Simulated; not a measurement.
# Al4C3, LDA: a self-consistent calculation at fixed positions

Program: an electronic-structure code (development build), plane waves with its own PAW datasets. The cell is disordered. It was generated, and needn't be a real material.

## Input

Lengths are in Å, energies in eV and positions fractional. Keys for the starting density, mixing and convergence are left out.

```yaml
crystal:
  lattice:
    - [3.846259, 0.208308, 0.005856]
    - [-0.200803, 4.743367, -0.549142]
    - [-0.264737, 0.577566, 4.30148]
  atoms:
    - { symbol: Al, position: [0.375382, 0.913202, 0.084312] }
    - { symbol: C, position: [0.882596, 0.125737, 0.997498] }
    - { symbol: Al, position: [0.653008, 0.935813, 0.591355] }
    - { symbol: Al, position: [0.633191, 0.397459, 0.315894] }
    - { symbol: C, position: [0.135711, 0.600213, 0.382678] }
    - { symbol: C, position: [0.48718, 0.342119, 0.804629] }
    - { symbol: Al, position: [0.987669, 0.554733, 0.862619] }
kpoints:
  mp_grid: { grid: [5, 4, 4], shift: [0.0, 0.0, 0.0] }
magnetization:
  spin_polarized: false
scf:
  occupations: { method: methfessel_paxton, width: 0.1487 }
  lower_state_search: "off"
hamiltonian:
  pseudopotentials: { kind: paw }
  xc: lda
basis:
  ecutwfc: 420
```

## Result

- Free energy: -2772.3216 eV per cell, -396.0459 eV per atom (its zero depends on the PAW datasets)
- Energy extrapolated to zero smearing: -2772.3206 eV per cell
- Valence electrons: 24
- k-points at the start of the run: 42
- Spin: not polarised

Electrons near each atom are the smooth valence density's integral over a sphere (radii in Å: Al 1.40, C 1.06). The spheres may overlap, only waves up to 11 Å⁻¹ are summed, and the values aren't ionic charges.

| Atom | Electrons |
|---|---|
| Al 1 | 2.63 |
| C 2 | 3.69 |
| Al 3 | 2.51 |
| Al 4 | 2.67 |
| C 5 | 3.63 |
| C 6 | 3.64 |
| Al 7 | 2.67 |

Long-wave Fourier components of the smooth valence density, as its integral over the cell times exp(-iG·r), in electrons:

| h k l | d, Å | Re | Im |
|---|---|---|---|
| 0 1 0 | 4.778 | -2.06 | -2.06 |
| 0 0 1 | 4.341 | 2.19 | 0.68 |
| 1 0 0 | 3.846 | 0.15 | 0.46 |
| 0 1 1 | 3.248 | 5.14 | -3.04 |
| 0 1 -1 | 3.179 | 0.15 | -3.27 |
| 1 1 0 | 3.015 | 2.66 | 4.12 |
| 1 -1 0 | 2.978 | -1.72 | 0.72 |
| 1 0 -1 | 2.957 | 1.37 | 4.61 |
| 1 0 1 | 2.807 | -0.82 | -0.45 |
| 1 -1 -1 | 2.520 | 0.19 | -1.32 |
| 1 1 -1 | 2.509 | 2.65 | -1.78 |
| 1 1 1 | 2.445 | 1.83 | -0.34 |
| 1 -1 1 | 2.396 | 3.12 | 3.23 |
| 0 2 0 | 2.389 | 0.06 | -1.57 |

This state isn't known to be the ground state.
